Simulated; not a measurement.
# TaCuO2, a composed functional: a self-consistent calculation at fixed positions

Program: an electronic-structure code (development build), plane waves with its own PAW datasets. The cell is a known structure type with other elements put in, at an estimated volume. It was generated, and needn't be a real material.

## Input

Lengths are in Å, energies in eV and positions fractional. Keys for the starting density, mixing and convergence are left out.

```yaml
crystal:
  lattice:
    - [3.121758, 0.0, 0.0]
    - [-1.560879, 2.703526, 0.0]
    - [0.0, -1.802347, 5.786271]
  atoms:
    - { symbol: Ta, position: [0.5, 0.0, 0.5] }
    - { symbol: Cu, position: [0.0, 0.0, 0.0], spin: 1.0 }
    - { symbol: O, position: [0.119, 0.238, 0.357] }
    - { symbol: O, position: [0.881, 0.762, 0.643] }
kpoints:
  mp_grid: { grid: [4, 4, 2], shift: [0, 0, 0] }
magnetization:
  spin_polarized: true
scf:
  occupations: { method: fermi_dirac }
hamiltonian:
  pseudopotentials: { kind: paw }
  xc:
    exchange: pbe
    correlation: pbe
    exx: [{ coeff: 0.233, omega: 0.983 }, { coeff: 0.092 }]
basis:
  ecutwfc: 420
```

## Result

The hybrid ran on the mesh above. Its free energy and density were then corrected to a 7×7×3 mesh, by adding the change that a PBE run showed between the two meshes.

- Free energy: -17689.7823 eV per cell, -4422.4456 eV per atom (its zero depends on the PAW datasets)
- Valence electrons: 44
- k-points at the start of the run: 14
- Spin: collinear
- Total spin moment of the cell: about 0.0 μB

Electrons near each atom are the smooth valence density's integral over a sphere (radii in Å: Ta 1.40, Cu 1.40, O 0.95). The spheres may overlap, only waves up to 11 Å⁻¹ are summed, and the values aren't ionic charges. The spin moments are the program's own, from other spheres that don't overlap.

| Atom | Electrons | Spin moment, μB |
|---|---|---|
| Ta 1 | 12.15 | -0.02 |
| Cu 2 | 18.40 | 0.00 |
| O 3 | 5.97 | 0.00 |
| O 4 | 5.97 | 0.00 |

Long-wave Fourier components of the smooth valence density, as its integral over the cell times exp(-iG·r), in electrons:

| h k l | d, Å | Re | Im |
|---|---|---|---|
| 0 0 1 | 5.786 | 0.31 | 0.00 |
| 0 0 2 | 2.893 | 18.8 | 0.00 |
| 0 1 -1 | 2.671 | 14.1 | 0.00 |
| 1 0 0 | 2.671 | 14.2 | 0.00 |
| 1 -1 0 | 2.671 | 14.2 | 0.00 |
| 1 0 -1 | 2.581 | 19.5 | 0.00 |
| 1 -1 1 | 2.581 | 19.5 | 0.00 |
| 0 1 0 | 2.581 | 19.6 | 0.00 |
| 0 1 -2 | 2.295 | 9.94 | 0.00 |
| 1 0 1 | 2.295 | 9.93 | 0.00 |
| 1 -1 -1 | 2.295 | 9.93 | 0.00 |
| 0 1 1 | 2.133 | 2.59 | 0.00 |
| 1 0 -2 | 2.133 | 2.58 | 0.00 |
| 1 -1 2 | 2.133 | 2.58 | 0.00 |

This state isn't known to be the ground state.
